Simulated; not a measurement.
# Cl2CaZn2, HSE06: a self-consistent calculation at fixed positions

Program: an electronic-structure code (development build), plane waves with its own PAW datasets. The cell is a known structure type with other elements put in, at an estimated volume. It was generated, and needn't be a real material.

## Input

Lengths are in Å, energies in eV and positions fractional. Keys for the starting density, mixing and convergence are left out.

```yaml
crystal:
  lattice:
    - [0.0, 4.397492, 0.0]
    - [4.397492, 0.0, 0.0]
    - [2.198746, 2.198746, -5.666602]
  atoms:
    - { symbol: Cl, position: [0.386, 0.386, 0.228] }
    - { symbol: Cl, position: [0.614, 0.614, 0.772] }
    - { symbol: Ca, position: [0.0, 0.0, 0.0] }
    - { symbol: Zn, position: [0.75, 0.25, 0.5] }
    - { symbol: Zn, position: [0.25, 0.75, 0.5] }
kpoints:
  mp_grid: { grid: [3, 3, 2], shift: [0, 0, 0] }
magnetization:
  spin_polarized: false
scf:
  occupations: { method: fermi_dirac }
hamiltonian:
  pseudopotentials: { kind: paw }
  xc: hse06
basis:
  ecutwfc: 420
```

## Result

The hybrid ran on the mesh above. Its free energy and density were then corrected to a 5×5×3 mesh, by adding the change that a PBE run showed between the two meshes.

- Free energy: -10616.0062 eV per cell, -2123.2012 eV per atom (its zero depends on the PAW datasets)
- Valence electrons: 48
- k-points at the start of the run: 8
- Spin: not polarised

Electrons near each atom are the smooth valence density's integral over a sphere (radii in Å: Cl 1.28, Ca 1.40, Zn 1.40). The spheres may overlap, only waves up to 11 Å⁻¹ are summed, and the values aren't ionic charges.

| Atom | Electrons |
|---|---|
| Cl 1 | 6.27 |
| Cl 2 | 6.27 |
| Ca 3 | 8.25 |
| Zn 4 | 11.08 |
| Zn 5 | 11.08 |

Long-wave Fourier components of the smooth valence density, as its integral over the cell times exp(-iG·r), in electrons:

| h k l | d, Å | Re | Im |
|---|---|---|---|
| 0 0 1 | 5.667 | -11.9 | 0.00 |
| 0 1 0 | 4.100 | -0.54 | 0.00 |
| 0 1 1 | 4.100 | -0.54 | 0.00 |
| 1 0 0 | 4.100 | -0.54 | 0.00 |
| 1 0 1 | 4.100 | -0.54 | 0.00 |
| 1 1 1 | 3.110 | -4.13 | 0.00 |
| 1 -1 0 | 3.110 | -4.16 | 0.00 |
| 0 1 2 | 2.865 | 8.90 | 0.00 |
| 0 1 -1 | 2.865 | 8.89 | 0.00 |
| 1 0 2 | 2.865 | 8.90 | 0.00 |
| 1 0 -1 | 2.865 | 8.89 | 0.00 |
| 0 0 2 | 2.833 | 15.4 | 0.00 |
| 1 1 0 | 2.726 | 22.0 | 0.00 |
| 1 1 2 | 2.726 | 22.0 | 0.00 |

This state isn't known to be the ground state.
